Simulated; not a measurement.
# Co5Zn, a composed functional: a self-consistent calculation at fixed positions

Program: an electronic-structure code (development build), plane waves with its own PAW datasets. The cell is a known structure type with other elements put in, at an estimated volume. It was generated, and needn't be a real material.

## Input

Lengths are in Å, energies in eV and positions fractional. Keys for the starting density, mixing and convergence are left out.

```yaml
crystal:
  lattice:
    - [4.745045, 0.0, 0.0]
    - [-2.372523, 4.109332, 0.0]
    - [0.0, 0.0, 3.81944]
  atoms:
    - { symbol: Co, position: [0.3333, 0.6667, 0.0] }
    - { symbol: Co, position: [0.6666, 0.3333, 0.0] }
    - { symbol: Co, position: [0.5, 0.0, 0.5] }
    - { symbol: Co, position: [0.5, 0.5, 0.5] }
    - { symbol: Co, position: [0.0, 0.5, 0.5] }
    - { symbol: Zn, position: [0.0, 0.0, 0.0] }
kpoints:
  mp_grid: { grid: [5, 5, 5], shift: [0.0, 0.0, 0.0] }
magnetization:
  spin_polarized: false
scf:
  occupations: { method: gaussian, width: 0.0262 }
  lower_state_search: "off"
hamiltonian:
  pseudopotentials: { kind: paw }
  xc: { exchange: r2scan, correlation: pbe }
basis:
  ecutwfc: 500
```

## Result

- Free energy: -28974.9664 eV per cell, -4829.1611 eV per atom (its zero depends on the PAW datasets)
- Energy extrapolated to zero smearing: -28974.9643 eV per cell
- Valence electrons: 97
- k-points at the start of the run: 27
- Spin: not polarised

Electrons near each atom are the smooth valence density's integral over a sphere (radii in Å: Co 1.39, Zn 1.40). The spheres may overlap, only waves up to 11 Å⁻¹ are summed, and the values aren't ionic charges.

| Atom | Electrons |
|---|---|
| Co 1 | 16.98 |
| Co 2 | 16.98 |
| Co 3 | 16.97 |
| Co 4 | 16.97 |
| Co 5 | 16.97 |
| Zn 6 | 11.07 |

Long-wave Fourier components of the smooth valence density, as its integral over the cell times exp(-iG·r), in electrons:

| h k l | d, Å | Re | Im |
|---|---|---|---|
| 0 1 0 | 4.109 | -18.9 | 0.00 |
| 1 0 0 | 4.109 | -18.9 | 0.00 |
| 1 -1 0 | 4.109 | -18.9 | 0.00 |
| 0 0 1 | 3.819 | -4.56 | 0.00 |
| 0 1 1 | 2.798 | 8.08 | 0.00 |
| 0 1 -1 | 2.798 | 8.08 | 0.00 |
| 1 0 1 | 2.798 | 8.08 | 0.00 |
| 1 0 -1 | 2.798 | 8.08 | 0.00 |
| 1 -1 1 | 2.798 | 8.08 | 0.00 |
| 1 -1 -1 | 2.798 | 8.08 | 0.00 |
| 1 1 0 | 2.373 | 18.2 | 0.01 |
| 1 -2 0 | 2.373 | 18.2 | 0.01 |
| 2 -1 0 | 2.373 | 18.2 | 0.01 |
| 0 2 0 | 2.055 | 26.0 | 0.00 |

This state isn't known to be the ground state.
